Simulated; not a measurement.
# Rh4Si4, HSE06: a self-consistent calculation at fixed positions

Program: an electronic-structure code (development build), plane waves with its own PAW datasets. The cell is strained, with displaced atoms. It was generated, and needn't be a real material.

## Input

Lengths are in Å, energies in eV and positions fractional. Keys for the starting density, mixing and convergence are left out.

```yaml
crystal:
  lattice:
    - [4.57844, 0.014938, -0.017855]
    - [0.014873, 4.530146, -0.012057]
    - [2.144668, -0.00608, 4.807651]
  atoms:
    - { symbol: Rh, position: [0.181143, 0.813846, 0.106871] }
    - { symbol: Rh, position: [0.341561, 0.316837, 0.340018] }
    - { symbol: Rh, position: [0.773213, 0.172172, 0.904399] }
    - { symbol: Rh, position: [0.709795, 0.634531, 0.532594] }
    - { symbol: Si, position: [0.202599, 0.875591, 0.592159] }
    - { symbol: Si, position: [0.307051, 0.368794, 0.88433] }
    - { symbol: Si, position: [0.831085, 0.139277, 0.352568] }
    - { symbol: Si, position: [0.716827, 0.664857, 0.097576] }
kpoints:
  mp_grid: { grid: [3, 3, 2], shift: [0, 0, 0] }
magnetization:
  spin_polarized: false
scf:
  occupations: { method: fermi_dirac, width: 0.0311 }
hamiltonian:
  pseudopotentials: { kind: paw }
  xc: hse06
basis:
  ecutwfc: 420
```

## Result

The hybrid ran on the mesh above. Its free energy and density were then corrected to a 4×4×4 mesh, by adding the change that a PBE run showed between the two meshes.

- Free energy: -28169.1843 eV per cell, -3521.1480 eV per atom (its zero depends on the PAW datasets)
- Valence electrons: 84
- k-points at the start of the run: 10
- Spin: not polarised

Electrons near each atom are the smooth valence density's integral over a sphere (radii in Å: Rh 1.40, Si 1.40). The spheres may overlap, only waves up to 11 Å⁻¹ are summed, and the values aren't ionic charges.

| Atom | Electrons |
|---|---|
| Rh 1 | 17.10 |
| Rh 2 | 17.00 |
| Rh 3 | 16.91 |
| Rh 4 | 16.93 |
| Si 5 | 3.75 |
| Si 6 | 4.00 |
| Si 7 | 4.27 |
| Si 8 | 4.28 |

Long-wave Fourier components of the smooth valence density, as its integral over the cell times exp(-iG·r), in electrons:

| h k l | d, Å | Re | Im |
|---|---|---|---|
| 0 0 1 | 4.816 | 1.61 | -10.3 |
| 0 1 0 | 4.530 | -2.57 | -1.63 |
| 1 0 0 | 4.188 | -2.61 | 2.75 |
| 1 0 1 | 4.080 | -10.8 | -2.09 |
| 0 1 -1 | 3.308 | 13.8 | -5.19 |
| 0 1 1 | 3.291 | 17.2 | -0.57 |
| 1 1 0 | 3.088 | 10.0 | 4.10 |
| 1 -1 0 | 3.063 | 5.56 | -8.20 |
| 1 1 1 | 3.037 | 30.7 | 10.4 |
| 1 -1 1 | 3.026 | -34.1 | -2.43 |
| 1 0 -1 | 2.671 | 26.8 | -5.48 |
| 1 0 2 | 2.587 | -4.82 | 6.54 |
| 0 0 2 | 2.408 | 9.52 | 4.07 |
| 1 1 -1 | 2.309 | 13.3 | 3.60 |

This state isn't known to be the ground state.
